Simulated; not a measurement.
# Sr4I8, a composed functional: a self-consistent calculation at fixed positions

Program: an electronic-structure code (development build), plane waves with its own PAW datasets. The cell matches entry 1530301 of the Crystallography Open Database, at 0.992 times its volume per atom.

## Input

Lengths are in Å, energies in eV and positions fractional. Keys for the starting density, mixing and convergence are left out.

```yaml
crystal:
  lattice:
    - [12.29585295, 0.0, 0.0]
    - [0.0, 4.90717039, 0.0]
    - [0.0, 0.0, 8.3621375]
  atoms:
    - { symbol: Sr, position: [0.17, 0.25, 0.13] }
    - { symbol: Sr, position: [0.33, 0.75, 0.63] }
    - { symbol: Sr, position: [0.67, 0.25, 0.37] }
    - { symbol: Sr, position: [0.83, 0.75, 0.87] }
    - { symbol: I, position: [0.392, 0.25, 0.377] }
    - { symbol: I, position: [0.108, 0.75, 0.877] }
    - { symbol: I, position: [0.892, 0.25, 0.123] }
    - { symbol: I, position: [0.608, 0.75, 0.623] }
    - { symbol: I, position: [0.38, 0.25, 0.883] }
    - { symbol: I, position: [0.12, 0.75, 0.383] }
    - { symbol: I, position: [0.88, 0.25, 0.617] }
    - { symbol: I, position: [0.62, 0.75, 0.117] }
kpoints:
  mp_grid: { grid: [2, 4, 2], shift: [0.0, 0.5, 0.5] }
magnetization:
  spin_polarized: false
scf:
  occupations: { method: fermi_dirac, width: 0.0972 }
  lower_state_search: "off"
hamiltonian:
  pseudopotentials: { kind: paw }
  xc: { exchange: r2scan, correlation: pbe }
basis:
  ecutwfc: 500
```

## Result

- Free energy: -74463.9330 eV per cell, -6205.3278 eV per atom (its zero depends on the PAW datasets)
- Energy extrapolated to zero smearing: -74463.9330 eV per cell
- Valence electrons: 176
- k-points at the start of the run: 4
- Spin: not polarised

Electrons near each atom are the smooth valence density's integral over a sphere (radii in Å: Sr 1.40, I 1.40). The spheres may overlap, only waves up to 11 Å⁻¹ are summed, and the values aren't ionic charges.

| Atom | Electrons |
|---|---|
| Sr 1 | 7.95 |
| Sr 2 | 7.95 |
| Sr 3 | 7.95 |
| Sr 4 | 7.95 |
| I 5 | 15.17 |
| I 6 | 15.17 |
| I 7 | 15.17 |
| I 8 | 15.17 |
| I 9 | 15.16 |
| I 10 | 15.16 |
| I 11 | 15.16 |
| I 12 | 15.16 |

Long-wave Fourier components of the smooth valence density, as its integral over the cell times exp(-iG·r), in electrons:

| h k l | d, Å | Re | Im |
|---|---|---|---|
| 1 0 1 | 6.915 | 11.7 | 0.00 |
| 1 0 -1 | 6.915 | 11.7 | 0.00 |
| 2 0 0 | 6.148 | -0.26 | 0.00 |
| 2 0 1 | 4.953 | -16.6 | 0.00 |
| 2 0 -1 | 4.953 | 16.6 | 0.00 |
| 0 1 1 | 4.232 | -19.6 | 0.00 |
| 0 1 -1 | 4.232 | 19.6 | 0.00 |
| 0 0 2 | 4.181 | 4.88 | 0.00 |
| 1 1 1 | 4.002 | -17.5 | 0.00 |
| 1 1 -1 | 4.002 | -17.5 | 0.00 |
| 1 -1 1 | 4.002 | 17.5 | 0.00 |
| 1 -1 -1 | 4.002 | 17.5 | 0.00 |
| 1 0 2 | 3.958 | 44.2 | 0.00 |
| 1 0 -2 | 3.958 | -44.2 | 0.00 |

This state isn't known to be the ground state.
